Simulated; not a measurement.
# Nb3Mn3Si3, ωPBEh: a self-consistent calculation at fixed positions

Program: an electronic-structure code (development build), plane waves with its own PAW datasets. The cell is strained, with displaced atoms. It was generated, and needn't be a real material.

## Input

Lengths are in Å, energies in eV and positions fractional. Keys for the starting density, mixing and convergence are left out.

```yaml
crystal:
  lattice:
    - [6.367943, 0.002669, 0.002535]
    - [-3.18166, 5.5153, -0.002456]
    - [0.001404, -0.00076, 3.528085]
  atoms:
    - { symbol: Nb, position: [0.570665, 0.986667, 0.520529] }
    - { symbol: Nb, position: [0.404342, 0.402594, 0.549965] }
    - { symbol: Nb, position: [0.016974, 0.59326, 0.466862] }
    - { symbol: Mn, position: [0.251374, 0.995691, 0.004075] }
    - { symbol: Mn, position: [0.724685, 0.740794, 0.039796] }
    - { symbol: Mn, position: [0.020538, 0.245273, 0.017241] }
    - { symbol: Si, position: [0.328879, 0.666027, 0.000573] }
    - { symbol: Si, position: [0.642683, 0.312867, 0.004396] }
    - { symbol: Si, position: [0.991623, 0.001644, 0.503108] }
kpoints:
  mp_grid: { grid: [2, 2, 4], shift: [0, 0, 0] }
magnetization:
  spin_polarized: false
scf:
  occupations: { method: gaussian, width: 0.0312 }
hamiltonian:
  pseudopotentials: { kind: paw }
  xc: wpbeh
basis:
  ecutwfc: 420
```

## Result

The hybrid ran on the mesh above. Its free energy and density were then corrected to a 3×3×5 mesh, by adding the change that a PBE run showed between the two meshes.

- Free energy: -27264.3635 eV per cell, -3029.3737 eV per atom (its zero depends on the PAW datasets)
- Valence electrons: 96
- k-points at the start of the run: 12
- Spin: not polarised

Electrons near each atom are the smooth valence density's integral over a sphere (radii in Å: Nb 1.40, Mn 1.40, Si 1.40). The spheres may overlap, only waves up to 11 Å⁻¹ are summed, and the values aren't ionic charges.

| Atom | Electrons |
|---|---|
| Nb 1 | 11.47 |
| Nb 2 | 11.49 |
| Nb 3 | 11.36 |
| Mn 4 | 15.14 |
| Mn 5 | 14.98 |
| Mn 6 | 15.08 |
| Si 7 | 4.31 |
| Si 8 | 4.01 |
| Si 9 | 4.13 |

Long-wave Fourier components of the smooth valence density, as its integral over the cell times exp(-iG·r), in electrons:

| h k l | d, Å | Re | Im |
|---|---|---|---|
| 1 0 0 | 5.517 | 3.02 | -4.60 |
| 0 1 0 | 5.517 | 6.39 | 0.77 |
| 1 -1 0 | 5.513 | 7.01 | 1.70 |
| 0 0 1 | 3.528 | 12.4 | -2.57 |
| 1 1 0 | 3.186 | -17.3 | -9.60 |
| 2 -1 0 | 3.184 | -15.2 | 9.28 |
| 1 -2 0 | 3.184 | -15.2 | -4.90 |
| 1 0 1 | 2.973 | 13.8 | -5.09 |
| 1 -1 1 | 2.973 | 14.4 | 0.32 |
| 0 1 -1 | 2.973 | 8.76 | -0.72 |
| 1 0 -1 | 2.972 | 8.16 | 4.06 |
| 0 1 1 | 2.972 | 15.5 | -0.34 |
| 1 -1 -1 | 2.970 | 14.3 | 0.59 |
| 2 0 0 | 2.759 | 2.51 | -5.85 |

This state isn't known to be the ground state.
